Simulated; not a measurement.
# TeP2Mn2, r2SCAN: a self-consistent calculation at fixed positions

Program: an electronic-structure code (development build), plane waves with its own PAW datasets. The cell is a known structure type with other elements put in, then strained and with its atoms displaced. It was generated, and needn't be a real material.

## Input

Lengths are in Å, energies in eV and positions fractional. Keys for the starting density, mixing and convergence are left out.

```yaml
crystal:
  lattice:
    - [2.104503, 3.641831, -0.056192]
    - [-1.981651, 3.570902, -0.083957]
    - [0.04714, -0.137378, 6.976377]
  atoms:
    - { symbol: Te, position: [0.012256, 0.930658, 0.978002] }
    - { symbol: P, position: [0.278507, 0.418786, 0.266909] }
    - { symbol: P, position: [0.656099, 0.715995, 0.703783] }
    - { symbol: Mn, position: [0.42485, 0.298033, 0.612707] }
    - { symbol: Mn, position: [0.671486, 0.577831, 0.386604] }
kpoints:
  mp_grid: { grid: [5, 5, 3], shift: [0.5, 0.0, 0.0] }
magnetization:
  spin_polarized: false
scf:
  occupations: { method: fermi_dirac }
  lower_state_search: "off"
hamiltonian:
  pseudopotentials: { kind: paw }
  xc: r2scan
basis:
  ecutwfc: 500
```

## Result

- Free energy: -16317.1679 eV per cell, -3263.4336 eV per atom (its zero depends on the PAW datasets)
- Energy extrapolated to zero smearing: -16317.0297 eV per cell
- Valence electrons: 56
- k-points at the start of the run: 38
- Spin: not polarised

Electrons near each atom are the smooth valence density's integral over a sphere (radii in Å: Te 1.40, P 1.39, Mn 1.40). The spheres may overlap, only waves up to 11 Å⁻¹ are summed, and the values aren't ionic charges.

| Atom | Electrons |
|---|---|
| Te 1 | 13.92 |
| P 2 | 4.56 |
| P 3 | 4.75 |
| Mn 4 | 14.55 |
| Mn 5 | 14.61 |

Long-wave Fourier components of the smooth valence density, as its integral over the cell times exp(-iG·r), in electrons:

| h k l | d, Å | Re | Im |
|---|---|---|---|
| 0 0 1 | 6.972 | -8.61 | 1.75 |
| 1 0 0 | 3.607 | -6.79 | 3.71 |
| 1 1 0 | 3.603 | 5.74 | 4.16 |
| 0 1 0 | 3.501 | -6.29 | 0.06 |
| 0 0 2 | 3.486 | 9.49 | 2.11 |
| 1 1 -1 | 3.253 | 22.2 | 4.47 |
| 1 0 -1 | 3.213 | 15.4 | -2.23 |
| 1 0 1 | 3.195 | 27.2 | -6.79 |
| 0 1 -1 | 3.169 | 12.1 | 0.88 |
| 1 1 1 | 3.150 | -0.30 | 3.02 |
| 0 1 1 | 3.090 | 24.9 | 14.0 |
| 1 1 -2 | 2.556 | -8.80 | -1.71 |
| 1 0 -2 | 2.515 | 17.4 | -5.95 |
| 0 1 -2 | 2.510 | 19.4 | 5.69 |

This state isn't known to be the ground state.
